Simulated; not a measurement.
# InS, r2SCAN: a self-consistent calculation at fixed positions

Program: an electronic-structure code (development build), plane waves with its own PAW datasets. The cell is a known structure type with other elements put in, at an estimated volume. It was generated, and needn't be a real material.

## Input

Lengths are in Å, energies in eV and positions fractional. Keys for the starting density, mixing and convergence are left out.

```yaml
crystal:
  lattice:
    - [0.0, 2.921101, 2.921101]
    - [2.921101, 0.0, 2.921101]
    - [2.921101, 2.921101, 0.0]
  atoms:
    - { symbol: In, position: [0.0, 0.0, 0.0] }
    - { symbol: S, position: [0.5, 0.5, 0.5] }
kpoints:
  mp_grid: { grid: [5, 5, 5], shift: [0.0, 0.0, 0.0] }
magnetization:
  spin_polarized: false
scf:
  occupations: { method: fermi_dirac }
  lower_state_search: "off"
hamiltonian:
  pseudopotentials: { kind: paw }
  xc: r2scan
basis:
  ecutwfc: 500
```

## Result

- Free energy: -6518.5761 eV per cell, -3259.2880 eV per atom (its zero depends on the PAW datasets)
- Energy extrapolated to zero smearing: -6518.5478 eV per cell
- Valence electrons: 19
- k-points at the start of the run: 10
- Spin: not polarised

Electrons near each atom are the smooth valence density's integral over a sphere (radii in Å: In 1.40, S 1.32). The spheres may overlap, only waves up to 11 Å⁻¹ are summed, and the values aren't ionic charges.

| Atom | Electrons |
|---|---|
| In 1 | 11.22 |
| S 2 | 5.20 |

Long-wave Fourier components of the smooth valence density, as the integral over the cell of the density times exp(-iG·r), in electrons:

| h k l | d, Å | Re | Im |
|---|---|---|---|
| 0 0 1 | 3.373 | 5.10 | 0.00 |
| 0 1 0 | 3.373 | 5.10 | 0.00 |
| 1 0 0 | 3.373 | 5.10 | 0.00 |
| 1 1 1 | 3.373 | 5.10 | 0.00 |
| 0 1 1 | 2.921 | 9.86 | 0.00 |
| 1 0 1 | 2.921 | 9.86 | 0.00 |
| 1 1 0 | 2.921 | 9.86 | 0.00 |
| 0 1 -1 | 2.066 | 5.89 | 0.00 |
| 1 0 -1 | 2.066 | 5.89 | 0.00 |
| 1 1 2 | 2.066 | 5.89 | 0.00 |
| 1 2 1 | 2.066 | 5.89 | 0.00 |
| 1 -1 0 | 2.066 | 5.89 | 0.00 |
| 2 1 1 | 2.066 | 5.89 | 0.00 |
| 0 1 2 | 1.762 | 3.63 | 0.00 |

This state isn't known to be the ground state.
